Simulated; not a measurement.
# Nb2S2C, PBE with spin-orbit coupling: a self-consistent calculation at fixed positions

Program: an electronic-structure code (development build), plane waves with its own PAW datasets. The cell is strained, with displaced atoms. It was generated, and needn't be a real material.

## Input

Lengths are in Å, energies in eV and positions fractional. Keys for the starting density, mixing and convergence are left out.

```yaml
crystal:
  lattice:
    - [1.620362, 2.807503, 0.00238]
    - [-1.623036, 2.809047, 0.007246]
    - [-0.011724, -1.857774, 8.402657]
  atoms:
    - { symbol: Nb, position: [0.413543, 0.314427, 0.136116], spin: 1, spin_axis: [-0.00136, -0.21588, 0.97642] }
    - { symbol: Nb, position: [0.657322, 0.596675, 0.884748], spin: 1, spin_axis: [-0.00136, -0.21588, 0.97642] }
    - { symbol: S, position: [0.193987, 0.220151, 0.689832] }
    - { symbol: S, position: [0.813324, 0.74511, 0.33252] }
    - { symbol: C, position: [0.964264, 0.022646, 0.998639] }
kpoints:
  mp_grid: { grid: [6, 6, 2], shift: [0.0, 0.0, 0.5] }
magnetization:
  noncollinear: true
  spin_orbit: true
scf:
  occupations: { method: fermi_dirac }
hamiltonian:
  pseudopotentials: { kind: paw_fr }
  xc: pbe
basis:
  ecutwfc: 420
```

## Result

- Free energy: -11164.9214 eV per cell, -2232.9843 eV per atom (its zero depends on the PAW datasets)
- Energy extrapolated to zero smearing: -11164.9061 eV per cell
- Valence electrons: 42
- k-points at the start of the run: 72
- Spin: spinor wavefunctions, with every site's spin moment under 0.01 μB

Electrons near each atom are the smooth valence density's integral over a sphere (radii in Å: Nb 1.40, S 1.32, C 1.06). The spheres may overlap, only waves up to 11 Å⁻¹ are summed, and the values aren't ionic charges.

| Atom | Electrons |
|---|---|
| Nb 1 | 11.83 |
| Nb 2 | 12.04 |
| S 3 | 5.42 |
| S 4 | 5.40 |
| C 5 | 4.29 |

Long-wave Fourier components of the smooth valence density, as its integral over the cell times exp(-iG·r), in electrons:

| h k l | d, Å | Re | Im |
|---|---|---|---|
| 0 0 1 | 8.406 | 15.6 | -0.72 |
| 0 0 2 | 4.203 | -1.89 | 0.76 |
| 0 0 3 | 2.802 | -2.14 | 0.88 |
| 0 1 0 | 2.794 | -5.02 | -2.47 |
| 1 0 0 | 2.790 | -4.91 | 2.49 |
| 1 1 -1 | 2.790 | -7.30 | -1.01 |
| 1 1 0 | 2.743 | -2.83 | -0.24 |
| 1 0 -1 | 2.741 | -2.46 | 0.31 |
| 0 1 -1 | 2.740 | -0.71 | -0.62 |
| 0 1 1 | 2.571 | -5.54 | -2.53 |
| 1 0 1 | 2.564 | -6.13 | 3.45 |
| 1 1 -2 | 2.562 | -5.54 | -1.17 |
| 1 1 1 | 2.457 | 11.3 | 0.14 |
| 1 0 -2 | 2.454 | 10.7 | -0.09 |

This state isn't known to be the ground state.
